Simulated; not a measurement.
# Sn4P3, PBE: a self-consistent calculation at fixed positions

Program: an electronic-structure code (development build), plane waves with its own PAW datasets. The cell is a crystal's, with a point defect. It was generated, and needn't be a real material.

## Input

Lengths are in Å, energies in eV and positions fractional. Keys for the starting density, mixing and convergence are left out.

```yaml
crystal:
  lattice:
    - [0.650453, -3.968091, 0.011551]
    - [0.007759, 2.052331, -3.468078]
    - [12.066394, 0.067158, 0.012551]
  atoms:
    - { symbol: Sn, position: [0.913556, 0.946312, 0.002253] }
    - { symbol: P, position: [0.702977, 0.827467, 0.430804] }
    - { symbol: Sn, position: [0.31812, 0.117607, 0.58285] }
    - { symbol: Sn, position: [0.457186, 0.680037, 0.873425] }
    - { symbol: Sn, position: [0.493161, 0.19892, 0.147998] }
    - { symbol: P, position: [0.018959, 0.500982, 0.306715] }
    - { symbol: P, position: [0.872478, 0.338604, 0.699465] }
kpoints:
  mp_grid: { grid: [5, 5, 2], shift: [0.5, 0.5, 0.5] }
magnetization:
  spin_polarized: false
scf:
  occupations: { method: fermi_dirac }
  lower_state_search: "off"
hamiltonian:
  pseudopotentials: { kind: paw }
  xc: pbe
basis:
  ecutwfc: 420
```

## Result

- Free energy: -26361.0715 eV per cell, -3765.8674 eV per atom (its zero depends on the PAW datasets)
- Energy extrapolated to zero smearing: -26361.0192 eV per cell
- Valence electrons: 71
- k-points at the start of the run: 25
- Spin: not polarised

Electrons near each atom are the smooth valence density's integral over a sphere (radii in Å: Sn 1.40, P 1.39). The spheres may overlap, only waves up to 11 Å⁻¹ are summed, and the values aren't ionic charges.

| Atom | Electrons |
|---|---|
| Sn 1 | 12.56 |
| P 2 | 4.14 |
| Sn 3 | 12.18 |
| Sn 4 | 12.33 |
| Sn 5 | 12.20 |
| P 6 | 4.12 |
| P 7 | 4.36 |

Long-wave Fourier components of the smooth valence density, as its integral over the cell times exp(-iG·r), in electrons:

| h k l | d, Å | Re | Im |
|---|---|---|---|
| 0 0 1 | 11.862 | 11.8 | 3.39 |
| 0 0 2 | 5.931 | 10.7 | -6.91 |
| 0 0 3 | 3.954 | -2.70 | 9.90 |
| 1 -1 0 | 3.478 | 7.84 | -4.21 |
| 0 1 0 | 3.462 | 11.9 | -3.42 |
| 1 0 1 | 3.452 | 3.47 | 6.38 |
| 1 -1 1 | 3.421 | -2.48 | 12.3 |
| 0 1 1 | 3.414 | -4.95 | 6.34 |
| 1 0 0 | 3.413 | -10.5 | -2.83 |
| 1 -1 -1 | 3.260 | 14.2 | 4.94 |
| 0 1 -1 | 3.240 | 8.69 | 8.71 |
| 1 0 2 | 3.224 | 0.13 | 3.67 |
| 1 0 -1 | 3.131 | -5.39 | 8.36 |
| 0 1 2 | 3.125 | -9.04 | -7.19 |

This state isn't known to be the ground state.
